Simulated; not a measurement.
# F6SnCo, PBE: a self-consistent calculation at fixed positions

Program: an electronic-structure code (development build), plane waves with its own PAW datasets. The cell is a crystal's, with a point defect. It was generated, and needn't be a real material.

## Input

Lengths are in Å, energies in eV and positions fractional. Keys for the starting density, mixing and convergence are left out.

```yaml
crystal:
  lattice:
    - [5.167993, 0.068509, -0.060081]
    - [-2.524666, 4.430876, 0.022346]
    - [-0.093101, -2.984668, 4.627934]
  atoms:
    - { symbol: F, position: [0.391935, 0.213723, 0.232095] }
    - { symbol: F, position: [0.013551, 0.465695, 0.273676] }
    - { symbol: Sn, position: [0.804834, 0.808154, 0.234123] }
    - { symbol: F, position: [0.58362, 0.788677, 0.7697] }
    - { symbol: F, position: [0.955745, 0.53085, 0.71899] }
    - { symbol: F, position: [0.172613, 0.188729, 0.770187] }
    - { symbol: Co, position: [0.507869, 0.977653, 0.456014] }
    - { symbol: F, position: [0.991959, 0.028757, 0.03179] }
kpoints:
  mp_grid: { grid: [4, 5, 4], shift: [0.5, 0.5, 0.5] }
magnetization:
  spin_polarized: false
scf:
  occupations: { method: fermi_dirac }
  lower_state_search: "off"
hamiltonian:
  pseudopotentials: { kind: paw }
  xc: pbe
basis:
  ecutwfc: 420
```

## Result

- Free energy: -15987.7146 eV per cell, -1998.4643 eV per atom (its zero depends on the PAW datasets)
- Energy extrapolated to zero smearing: -15987.5815 eV per cell
- Valence electrons: 73
- k-points at the start of the run: 40
- Spin: not polarised

Electrons near each atom are the smooth valence density's integral over a sphere (radii in Å: F 0.96, Sn 1.40, Co 1.39). The spheres may overlap, only waves up to 11 Å⁻¹ are summed, and the values aren't ionic charges.

| Atom | Electrons |
|---|---|
| F 1 | 6.54 |
| F 2 | 6.56 |
| Sn 3 | 12.18 |
| F 4 | 6.49 |
| F 5 | 6.51 |
| F 6 | 6.54 |
| Co 7 | 16.01 |
| F 8 | 6.64 |

Long-wave Fourier components of the smooth valence density, as the integral over the cell of the density times exp(-iG·r), in electrons:

| h k l | d, Å | Re | Im |
|---|---|---|---|
| 0 0 1 | 4.622 | -6.77 | -9.28 |
| 1 0 0 | 4.273 | 0.17 | 5.43 |
| 0 1 -1 | 4.253 | -5.48 | 3.44 |
| 1 -1 0 | 4.234 | 1.16 | 4.51 |
| 1 0 -1 | 3.827 | 10.8 | -2.15 |
| 0 1 0 | 3.748 | 15.9 | 3.99 |
| 1 -1 1 | 3.697 | 16.4 | -2.03 |
| 1 -1 -1 | 2.752 | 24.4 | -0.14 |
| 0 1 -2 | 2.742 | 17.6 | -6.21 |
| 1 0 1 | 2.723 | 18.5 | 1.04 |
| 1 1 -1 | 2.609 | 1.39 | -4.50 |
| 2 -1 0 | 2.583 | 4.39 | -1.75 |
| 1 -2 1 | 2.550 | 1.20 | -1.67 |
| 1 0 -2 | 2.388 | -11.8 | 6.49 |

This state isn't known to be the ground state. Spin polarisation was switched off, and a magnetic state may lie much lower.
